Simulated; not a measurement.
# EuReO6Ba2, PBE: a self-consistent calculation at fixed positions

Program: an electronic-structure code (development build), plane waves with its own PAW datasets. The cell is a slab in vacuum. It was generated, and needn't be a real material.

## Input

Lengths are in Å, energies in eV and positions fractional. Keys for the starting density, mixing and convergence are left out.

```yaml
crystal:
  lattice:
    - [6.106685, 0.0, 0.0]
    - [0.26267, -6.230554, 0.0]
    - [0.0, 0.0, 12.458257]
  atoms:
    - { symbol: Eu, position: [0.870701, 0.089693, 0.258502] }
    - { symbol: Re, position: [0.353036, 0.62377, 0.274843] }
    - { symbol: O, position: [0.658747, 0.359415, 0.269439] }
    - { symbol: O, position: [0.900646, 0.132984, 0.097771] }
    - { symbol: O, position: [0.125541, 0.861513, 0.262344] }
    - { symbol: O, position: [0.395187, 0.617537, 0.05931] }
    - { symbol: O, position: [0.657576, 0.830556, 0.254078] }
    - { symbol: O, position: [0.133785, 0.340109, 0.2631] }
    - { symbol: Ba, position: [0.355555, 0.106363, 0.075162] }
    - { symbol: Ba, position: [0.883421, 0.633859, 0.083483] }
kpoints:
  mp_grid: { grid: [3, 3, 1], shift: [0.0, 0.5, 0.0] }
magnetization:
  spin_polarized: false
scf:
  occupations: { method: fermi_dirac }
  lower_state_search: "off"
hamiltonian:
  pseudopotentials: { kind: paw }
  xc: pbe
basis:
  ecutwfc: 420
```

## Result

- Free energy: -34931.9510 eV per cell, -3493.1951 eV per atom (its zero depends on the PAW datasets)
- Energy extrapolated to zero smearing: -34931.5055 eV per cell
- Valence electrons: 88
- k-points at the start of the run: 5
- Spin: not polarised

Electrons near each atom are the smooth valence density's integral over a sphere (radii in Å: Eu 1.40, Re 1.40, O 0.95, Ba 1.40). The spheres may overlap, only waves up to 11 Å⁻¹ are summed, and the values aren't ionic charges.

| Atom | Electrons |
|---|---|
| Eu 1 | 15.33 |
| Re 2 | 13.02 |
| O 3 | 5.51 |
| O 4 | 5.60 |
| O 5 | 5.64 |
| O 6 | 5.39 |
| O 7 | 5.54 |
| O 8 | 5.47 |
| Ba 9 | 7.28 |
| Ba 10 | 7.29 |

Long-wave Fourier components of the smooth valence density, as the integral over the cell of the density times exp(-iG·r), in electrons:

| h k l | d, Å | Re | Im |
|---|---|---|---|
| 0 0 1 | 12.458 | 21.6 | -68.8 |
| 0 1 0 | 6.231 | 3.16 | 1.82 |
| 0 0 2 | 6.229 | -34.7 | -13.1 |
| 1 0 0 | 6.101 | 4.78 | 0.65 |
| 0 1 1 | 5.572 | 1.78 | -3.36 |
| 0 1 -1 | 5.572 | 0.38 | 4.06 |
| 1 0 1 | 5.479 | 2.99 | -5.93 |
| 1 0 -1 | 5.479 | -1.58 | 5.00 |
| 1 1 0 | 4.454 | 22.5 | 0.85 |
| 0 1 2 | 4.405 | -5.29 | -2.39 |
| 0 1 -2 | 4.405 | -2.85 | 3.60 |
| 1 0 2 | 4.359 | -3.45 | -7.04 |
| 1 0 -2 | 4.359 | -7.43 | -1.22 |
| 1 -1 0 | 4.270 | 4.40 | 21.8 |

This state isn't known to be the ground state. Spin polarisation was switched off, and a magnetic state may lie much lower.
